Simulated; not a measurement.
# I2O3Sr2Bi2, a composed functional: a self-consistent calculation at fixed positions

Program: an electronic-structure code (development build), plane waves with its own PAW datasets. The cell is a crystal's, with a point defect. It was generated, and needn't be a real material.

## Input

Lengths are in Å, energies in eV and positions fractional. Keys for the starting density, mixing and convergence are left out.

```yaml
crystal:
  lattice:
    - [5.915934, -0.062314, 0.128903]
    - [3.029777, -6.631367, -0.005709]
    - [-0.125917, -0.059473, -5.866394]
  atoms:
    - { symbol: I, position: [0.779335, 0.536736, 0.730839] }
    - { symbol: I, position: [0.230217, 0.476995, 0.20792] }
    - { symbol: O, position: [0.183158, 0.019383, 0.0129] }
    - { symbol: O, position: [0.757121, 0.029111, 0.48327] }
    - { symbol: O, position: [0.835951, 0.95705, 0.994039] }
    - { symbol: Sr, position: [0.376925, 0.198549, 0.730784] }
    - { symbol: Sr, position: [0.641314, 0.758522, 0.255042] }
    - { symbol: Bi, position: [0.074335, 0.830427, 0.843188] }
    - { symbol: Bi, position: [0.920748, 0.125536, 0.273154] }
kpoints:
  mp_grid: { grid: [4, 3, 3], shift: [0.0, 0.5, 0.0] }
magnetization:
  spin_polarized: false
scf:
  occupations: { method: gaussian, width: 0.1638 }
  lower_state_search: "off"
hamiltonian:
  pseudopotentials: { kind: paw }
  xc: { exchange: rpbe, correlation: lda }
total_charge: 2
basis:
  ecutwfc: 420
```

## Result

- Free energy: -49123.8327 eV per cell, -5458.2036 eV per atom (its zero depends on the PAW datasets)
- Energy extrapolated to zero smearing: -49123.8327 eV per cell
- Valence electrons: 100
- k-points at the start of the run: 19
- Spin: not polarised

Electrons near each atom are the smooth valence density's integral over a sphere (radii in Å: I 1.40, O 0.95, Sr 1.40, Bi 1.40). The spheres may overlap, only waves up to 11 Å⁻¹ are summed, and the values aren't ionic charges.

| Atom | Electrons |
|---|---|
| I 1 | 15.17 |
| I 2 | 15.15 |
| O 3 | 5.77 |
| O 4 | 5.73 |
| O 5 | 6.15 |
| Sr 6 | 7.90 |
| Sr 7 | 7.94 |
| Bi 8 | 13.94 |
| Bi 9 | 12.97 |

Long-wave Fourier components of the smooth valence density, as its integral over the cell times exp(-iG·r), in electrons:

| h k l | d, Å | Re | Im |
|---|---|---|---|
| 0 1 0 | 6.598 | 5.15 | 3.63 |
| 0 0 1 | 5.861 | 11.6 | -2.26 |
| 1 1 0 | 5.439 | 3.28 | 8.54 |
| 1 0 0 | 5.350 | 20.7 | 6.12 |
| 0 1 1 | 4.429 | -2.70 | 5.23 |
| 0 1 -1 | 4.336 | 12.6 | 9.92 |
| 1 1 -1 | 4.051 | -3.68 | 7.55 |
| 1 0 -1 | 4.050 | 15.7 | -12.3 |
| 1 1 1 | 3.926 | 14.2 | -2.30 |
| 1 0 1 | 3.860 | 2.13 | -14.0 |
| 1 2 0 | 3.567 | 21.6 | 5.31 |
| 1 -1 0 | 3.492 | 15.3 | 2.69 |
| 0 2 0 | 3.299 | 19.6 | -6.17 |
| 1 2 -1 | 3.059 | 38.1 | 1.48 |

This state isn't known to be the ground state.
